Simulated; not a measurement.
# Se2Ti, r2SCAN: a self-consistent calculation at fixed positions

Program: an electronic-structure code (development build), plane waves with its own PAW datasets. The cell is a known structure type with other elements put in, at an estimated volume. It was generated, and needn't be a real material.

## Input

Lengths are in Å, energies in eV and positions fractional. Keys for the starting density, mixing and convergence are left out.

```yaml
crystal:
  lattice:
    - [3.25445631, 0.0, 0.0]
    - [-1.62722766, 2.81844585, 0.0]
    - [-1.62722766, 0.93948228, 6.39028051]
  atoms:
    - { symbol: Se, position: [0.7497, 0.2503, 0.249] }
    - { symbol: Ti, position: [0.3333, 0.6667, 0.0] }
    - { symbol: Se, position: [0.5833, 0.4167, 0.75] }
kpoints:
  mp_grid: { grid: [6, 6, 3], shift: [0.0, 0.0, 0.5] }
magnetization:
  spin_polarized: false
scf:
  occupations: { method: fermi_dirac }
  lower_state_search: "off"
hamiltonian:
  pseudopotentials: { kind: paw }
  xc: r2scan
basis:
  ecutwfc: 500
```

## Result

- Free energy: -13463.6283 eV per cell, -4487.8761 eV per atom (its zero depends on the PAW datasets)
- Energy extrapolated to zero smearing: -13463.6182 eV per cell
- Valence electrons: 44
- k-points at the start of the run: 34
- Spin: not polarised

Electrons near each atom are the smooth valence density's integral over a sphere (radii in Å: Se 1.40, Ti 1.40). The spheres may overlap, only waves up to 11 Å⁻¹ are summed, and the values aren't ionic charges.

| Atom | Electrons |
|---|---|
| Se 1 | 15.26 |
| Ti 2 | 11.32 |
| Se 3 | 15.25 |

Long-wave Fourier components of the smooth valence density, as the integral over the cell of the density times exp(-iG·r), in electrons:

| h k l | d, Å | Re | Im |
|---|---|---|---|
| 0 0 1 | 6.390 | 10.5 | 0.00 |
| 0 0 2 | 3.195 | -15.1 | -0.14 |
| 0 1 0 | 2.788 | -12.5 | -9.67 |
| 1 0 0 | 2.788 | -12.5 | 9.67 |
| 1 -1 -1 | 2.788 | -12.5 | -9.68 |
| 0 1 1 | 2.704 | -8.49 | -3.10 |
| 1 0 -1 | 2.704 | -8.49 | 3.10 |
| 1 -1 0 | 2.704 | -8.49 | -3.09 |
| 0 1 -1 | 2.429 | 1.59 | 13.2 |
| 1 0 1 | 2.429 | 1.59 | -13.2 |
| 1 -1 -2 | 2.429 | 1.58 | 13.2 |
| 0 1 2 | 2.271 | 4.65 | 18.0 |
| 1 0 -2 | 2.271 | 4.65 | -18.0 |
| 1 -1 1 | 2.271 | 4.65 | 18.0 |

This state isn't known to be the ground state.
